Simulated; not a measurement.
# KAuF3, r2SCAN: a self-consistent calculation at fixed positions

Program: an electronic-structure code (development build), plane waves with its own PAW datasets. The cell is a known structure type with other elements put in, at an estimated volume. It was generated, and needn't be a real material.

## Input

Lengths are in Å, energies in eV and positions fractional. Keys for the starting density, mixing and convergence are left out.

```yaml
crystal:
  lattice:
    - [3.982163, 0.0, 0.0]
    - [0.0, 3.982163, 0.0]
    - [0.0, 0.0, 3.982163]
  atoms:
    - { symbol: K, position: [0.5, 0.5, 0.5] }
    - { symbol: Au, position: [0.0, 0.0, 0.0] }
    - { symbol: F, position: [0.5, 0.0, 0.0] }
    - { symbol: F, position: [0.0, 0.5, 0.0] }
    - { symbol: F, position: [0.0, 0.0, 0.5] }
kpoints:
  mp_grid: { grid: [5, 5, 5], shift: [0.0, 0.0, 0.0] }
magnetization:
  spin_polarized: false
scf:
  occupations: { method: fermi_dirac }
  lower_state_search: "off"
hamiltonian:
  pseudopotentials: { kind: paw }
  xc: r2scan
basis:
  ecutwfc: 500
```

## Result

- Free energy: -17133.0106 eV per cell, -3426.6021 eV per atom (its zero depends on the PAW datasets)
- Energy extrapolated to zero smearing: -17132.9945 eV per cell
- Valence electrons: 49
- k-points at the start of the run: 10
- Spin: not polarised

Electrons near each atom are the smooth valence density's integral over a sphere (radii in Å: K 1.40, Au 1.40, F 0.96). The spheres may overlap, only waves up to 11 Å⁻¹ are summed, and the values aren't ionic charges.

| Atom | Electrons |
|---|---|
| K 1 | 7.87 |
| Au 2 | 18.66 |
| F 3 | 6.85 |
| F 4 | 6.85 |
| F 5 | 6.85 |

Long-wave Fourier components of the smooth valence density, as its integral over the cell times exp(-iG·r), in electrons:

| h k l | d, Å | Re | Im |
|---|---|---|---|
| 0 0 1 | 3.982 | 14.1 | 0.00 |
| 0 1 0 | 3.982 | 14.1 | 0.00 |
| 1 0 0 | 3.982 | 14.1 | 0.00 |
| 0 1 1 | 2.816 | 10.5 | 0.00 |
| 0 1 -1 | 2.816 | 10.5 | 0.00 |
| 1 0 1 | 2.816 | 10.5 | 0.00 |
| 1 0 -1 | 2.816 | 10.5 | 0.00 |
| 1 1 0 | 2.816 | 10.5 | 0.00 |
| 1 -1 0 | 2.816 | 10.5 | 0.00 |
| 1 1 1 | 2.299 | -8.60 | 0.00 |
| 1 1 -1 | 2.299 | -8.60 | 0.00 |
| 1 -1 1 | 2.299 | -8.60 | 0.00 |
| 1 -1 -1 | 2.299 | -8.60 | 0.00 |
| 0 0 2 | 1.991 | 22.0 | 0.00 |

This state isn't known to be the ground state.
